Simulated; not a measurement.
# SnLiMgPdNa4O6Ge2, r2SCAN: a self-consistent calculation at fixed positions

Program: an electronic-structure code (development build), plane waves with its own PAW datasets. The cell is a stack of two films. It was generated, and needn't be a real material.

## Input

Lengths are in Å, energies in eV and positions fractional. Keys for the starting density, mixing and convergence are left out.

```yaml
crystal:
  lattice:
    - [4.63351, 0.037914, -0.104621]
    - [0.050688, 6.307686, 0.023785]
    - [-0.173877, 0.029568, 7.934098]
  atoms:
    - { symbol: Sn, position: [0.989873, 0.201311, 0.141384] }
    - { symbol: Li, position: [0.483292, 0.929973, 0.146499] }
    - { symbol: Mg, position: [0.978867, 0.691689, 0.136807] }
    - { symbol: Pd, position: [0.464934, 0.448963, 0.131139] }
    - { symbol: Na, position: [0.825363, 0.290725, 0.433919] }
    - { symbol: Na, position: [0.307602, 0.120578, 0.668842] }
    - { symbol: Na, position: [0.824541, 0.786111, 0.669767] }
    - { symbol: Na, position: [0.330454, 0.605816, 0.431921] }
    - { symbol: O, position: [0.898794, 0.546583, 0.907738] }
    - { symbol: O, position: [0.403883, 0.346005, 0.89956] }
    - { symbol: O, position: [0.331683, 0.235747, 0.394676] }
    - { symbol: O, position: [0.848554, 0.157411, 0.701091] }
    - { symbol: O, position: [0.330063, 0.747085, 0.707691] }
    - { symbol: O, position: [0.836037, 0.656138, 0.39055] }
    - { symbol: Ge, position: [0.268703, 0.614995, 0.901241] }
    - { symbol: Ge, position: [0.77955, 0.286351, 0.90336] }
kpoints:
  mp_grid: { grid: [4, 3, 3], shift: [0.5, 0.5, 0.5] }
magnetization:
  spin_polarized: false
scf:
  occupations: { method: methfessel_paxton, width: 0.09 }
  lower_state_search: "off"
hamiltonian:
  pseudopotentials: { kind: paw }
  xc: r2scan
basis:
  ecutwfc: 500
```

## Result

- Free energy: -33125.2630 eV per cell, -2070.3289 eV per atom (its zero depends on the PAW datasets)
- Energy extrapolated to zero smearing: -33125.2620 eV per cell
- Valence electrons: 145
- k-points at the start of the run: 18
- Spin: not polarised

Electrons near each atom are the smooth valence density's integral over a sphere (radii in Å: Sn 1.40, Li 1.40, Mg 1.40, Pd 1.40, Na 1.40, O 0.95, Ge 1.40). The spheres may overlap, only waves up to 11 Å⁻¹ are summed, and the values aren't ionic charges.

| Atom | Electrons |
|---|---|
| Sn 1 | 12.64 |
| Li 2 | 2.54 |
| Mg 3 | 9.29 |
| Pd 4 | 17.75 |
| Na 5 | 8.58 |
| Na 6 | 8.50 |
| Na 7 | 8.43 |
| Na 8 | 8.48 |
| O 9 | 5.95 |
| O 10 | 5.93 |
| O 11 | 5.51 |
| O 12 | 5.69 |
| O 13 | 5.71 |
| O 14 | 5.55 |
| Ge 15 | 14.65 |
| Ge 16 | 14.85 |

Long-wave Fourier components of the smooth valence density, as its integral over the cell times exp(-iG·r), in electrons:

| h k l | d, Å | Re | Im |
|---|---|---|---|
| 0 0 1 | 7.928 | 21.6 | 1.87 |
| 0 1 0 | 6.307 | -33.8 | -14.6 |
| 0 1 1 | 4.955 | -25.3 | 4.38 |
| 0 1 -1 | 4.916 | -14.1 | -19.0 |
| 1 0 0 | 4.630 | 4.37 | -2.24 |
| 1 0 -1 | 4.078 | 1.44 | -0.08 |
| 0 0 2 | 3.964 | 1.79 | -0.41 |
| 1 0 1 | 3.922 | 0.96 | -1.76 |
| 1 1 0 | 3.762 | 22.6 | 8.53 |
| 1 -1 0 | 3.703 | -1.33 | 3.79 |
| 1 1 -1 | 3.441 | 16.0 | 7.37 |
| 1 -1 -1 | 3.408 | -3.46 | 16.6 |
| 0 1 2 | 3.368 | -11.7 | -25.8 |
| 1 1 1 | 3.358 | 16.6 | 8.08 |

This state isn't known to be the ground state.
